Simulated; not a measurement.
# P2Co2S6, revPBE +U: a self-consistent calculation at fixed positions

Program: an electronic-structure code (development build), plane waves with its own PAW datasets. The cell is a known structure type with other elements put in, at an estimated volume. It was generated, and needn't be a real material.

## Input

Lengths are in Å, energies in eV and positions fractional. Keys for the starting density, mixing and convergence are left out.

```yaml
crystal:
  lattice:
    - [5.9254, 0.0, 0.0]
    - [2.9627, -5.132551, 0.0]
    - [1.999628, 0.0, -6.459775]
  atoms:
    - { symbol: P, position: [0.0571, 0.0, 0.8292] }
    - { symbol: P, position: [0.9429, 0.0, 0.1708] }
    - { symbol: Co, position: [0.3328, 0.3344, 0.0], spin: 3.0 }
    - { symbol: Co, position: [0.6672, 0.6656, 0.0], spin: 3.0 }
    - { symbol: S, position: [0.7508, 0.0, 0.7526] }
    - { symbol: S, position: [0.2492, 0.0, 0.2474] }
    - { symbol: S, position: [0.414, 0.6682, 0.7521] }
    - { symbol: S, position: [0.9178, 0.6682, 0.2479] }
    - { symbol: S, position: [0.586, 0.3318, 0.2479] }
    - { symbol: S, position: [0.0822, 0.3318, 0.7521] }
kpoints:
  mp_grid: { grid: [4, 4, 3], shift: [0.0, 0.0, 0.0] }
magnetization:
  spin_polarized: true
scf:
  occupations: { method: methfessel_paxton, width: 0.028 }
hamiltonian:
  pseudopotentials: { kind: paw }
  xc: revpbe
  hubbard:
    projectors: all-electron-ortho-atomic
    sites: [{ species: Co, l: d, u: 7.63, j: 0.57 }]
    double_counting: amf
total_charge: 1
basis:
  ecutwfc: 420
```

## Result

- Free energy: -17219.9068 eV per cell, -1721.9907 eV per atom (its zero depends on the PAW datasets)
- Energy extrapolated to zero smearing: -17219.9068 eV per cell
- Valence electrons: 79
- k-points at the start of the run: 26 (the crystal's symmetry wasn't imposed)
- Spin: collinear
- Total spin moment of the cell: about 1.0 μB

Electrons near each atom are the smooth valence density's integral over a sphere (radii in Å: P 1.39, Co 1.39, S 1.32). The spheres may overlap, only waves up to 11 Å⁻¹ are summed, and the values aren't ionic charges. The spin moments are the program's own, from other spheres that don't overlap.

| Atom | Electrons | Spin moment, μB |
|---|---|---|
| P 1 | 5.51 | 0.01 |
| P 2 | 5.51 | 0.01 |
| Co 3 | 15.93 | 0.79 |
| Co 4 | 15.93 | 0.79 |
| S 5 | 5.42 | -0.06 |
| S 6 | 5.42 | -0.06 |
| S 7 | 5.43 | -0.05 |
| S 8 | 5.43 | -0.05 |
| S 9 | 5.43 | -0.05 |
| S 10 | 5.43 | -0.05 |

Long-wave Fourier components of the smooth valence density, as its integral over the cell times exp(-iG·r), in electrons:

| h k l | d, Å | Re | Im |
|---|---|---|---|
| 0 0 1 | 6.460 | 35.3 | 0.00 |
| 0 1 0 | 5.133 | -8.20 | 0.00 |
| 1 0 0 | 4.957 | -8.39 | 0.00 |
| 1 1 0 | 4.957 | -8.39 | 0.00 |
| 1 0 1 | 4.541 | -9.65 | 0.00 |
| 1 1 1 | 4.541 | -9.65 | 0.00 |
| 0 1 1 | 4.019 | -11.4 | 0.00 |
| 0 1 -1 | 4.019 | -11.4 | 0.00 |
| 1 0 -1 | 3.517 | -12.5 | 0.00 |
| 1 1 -1 | 3.517 | -12.5 | 0.00 |
| 0 0 2 | 3.230 | 6.50 | 0.00 |
| 1 0 2 | 3.098 | -13.3 | 0.00 |
| 1 1 2 | 3.098 | -13.3 | 0.00 |
| 2 1 1 | 2.930 | 27.4 | 0.00 |

This state isn't known to be the ground state.
